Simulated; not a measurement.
# Li2B2C8N8, PBE: a self-consistent calculation at fixed positions

Program: an electronic-structure code (development build), plane waves with its own PAW datasets. The cell is a slab in vacuum. It was generated, and needn't be a real material.

## Input

Lengths are in Å, energies in eV and positions fractional. Keys for the starting density, mixing and convergence are left out.

```yaml
crystal:
  lattice:
    - [7.707419, 0.0, 0.0]
    - [0.026906, 5.486969, 0.0]
    - [0.0, 0.0, 23.1627788]
  atoms:
    - { symbol: Li, position: [0.40944, 0.494767, 0.36207785] }
    - { symbol: Li, position: [0.907608, 0.478829, 0.52930338] }
    - { symbol: B, position: [0.916484, 0.99442, 0.36048477] }
    - { symbol: B, position: [0.41672, 0.981236, 0.52742026] }
    - { symbol: C, position: [0.919232, 0.824459, 0.41857623] }
    - { symbol: C, position: [0.409365, 0.804729, 0.58270007] }
    - { symbol: C, position: [0.743795, 0.165418, 0.36431014] }
    - { symbol: C, position: [0.244406, 0.141213, 0.52888663] }
    - { symbol: C, position: [0.08061, 0.164037, 0.36319927] }
    - { symbol: C, position: [0.571332, 0.144014, 0.52933576] }
    - { symbol: C, position: [0.410928, 0.827412, 0.47231856] }
    - { symbol: C, position: [0.907462, 0.805749, 0.64120686] }
    - { symbol: "N", position: [0.907454, 0.695185, 0.45934162] }
    - { symbol: "N", position: [0.414743, 0.676466, 0.62440244] }
    - { symbol: "N", position: [0.626209, 0.292702, 0.35879314] }
    - { symbol: "N", position: [0.125873, 0.27538, 0.5299102] }
    - { symbol: "N", position: [0.202488, 0.281106, 0.36294303] }
    - { symbol: "N", position: [0.700813, 0.271433, 0.52938082] }
    - { symbol: "N", position: [0.4176, 0.703234, 0.43265207] }
    - { symbol: "N", position: [0.915806, 0.684242, 0.59972836] }
kpoints:
  mp_grid: { grid: [3, 4, 1], shift: [0.5, 0.0, 0.0] }
magnetization:
  spin_polarized: false
scf:
  occupations: { method: fermi_dirac }
hamiltonian:
  pseudopotentials: { kind: paw }
  xc: pbe
basis:
  ecutwfc: 420
```

## Result

- Free energy: -5794.4372 eV per cell, -289.7219 eV per atom (its zero depends on the PAW datasets)
- Energy extrapolated to zero smearing: -5794.3083 eV per cell
- Valence electrons: 84
- k-points at the start of the run: 7
- Spin: not polarised

Electrons near each atom are the smooth valence density's integral over a sphere (radii in Å: Li 1.40, B 1.15, C 1.06, N 1.02). The spheres may overlap, only waves up to 11 Å⁻¹ are summed, and the values aren't ionic charges.

| Atom | Electrons |
|---|---|
| Li 1 | 3.14 |
| Li 2 | 3.46 |
| B 3 | 3.30 |
| B 4 | 4.18 |
| C 5 | 4.60 |
| C 6 | 4.60 |
| C 7 | 4.74 |
| C 8 | 4.69 |
| C 9 | 4.82 |
| C 10 | 4.59 |
| C 11 | 4.84 |
| C 12 | 4.32 |
| N 13 | 5.19 |
| N 14 | 5.11 |
| N 15 | 5.31 |
| N 16 | 5.25 |
| N 17 | 5.34 |
| N 18 | 5.13 |
| N 19 | 5.35 |
| N 20 | 5.24 |

Long-wave Fourier components of the smooth valence density, as its integral over the cell times exp(-iG·r), in electrons:

| h k l | d, Å | Re | Im |
|---|---|---|---|
| 0 0 1 | 23.163 | -68.9 | -7.95 |
| 0 0 2 | 11.581 | 33.6 | 8.28 |
| 0 0 3 | 7.721 | -0.06 | 0.11 |
| 1 0 0 | 7.707 | -0.26 | -0.07 |
| 1 0 1 | 7.313 | 1.56 | -0.34 |
| 1 0 -1 | 7.313 | 0.40 | 1.56 |
| 1 0 2 | 6.416 | -3.36 | -0.01 |
| 1 0 -2 | 6.416 | -1.50 | -3.30 |
| 0 0 4 | 5.791 | -14.3 | -11.1 |
| 0 1 0 | 5.487 | 2.40 | 0.14 |
| 1 0 3 | 5.455 | 4.25 | 0.17 |
| 1 0 -3 | 5.455 | 2.23 | 3.95 |
| 0 1 1 | 5.339 | -15.0 | -2.63 |
| 0 1 -1 | 5.339 | 10.6 | 0.50 |

This state isn't known to be the ground state.
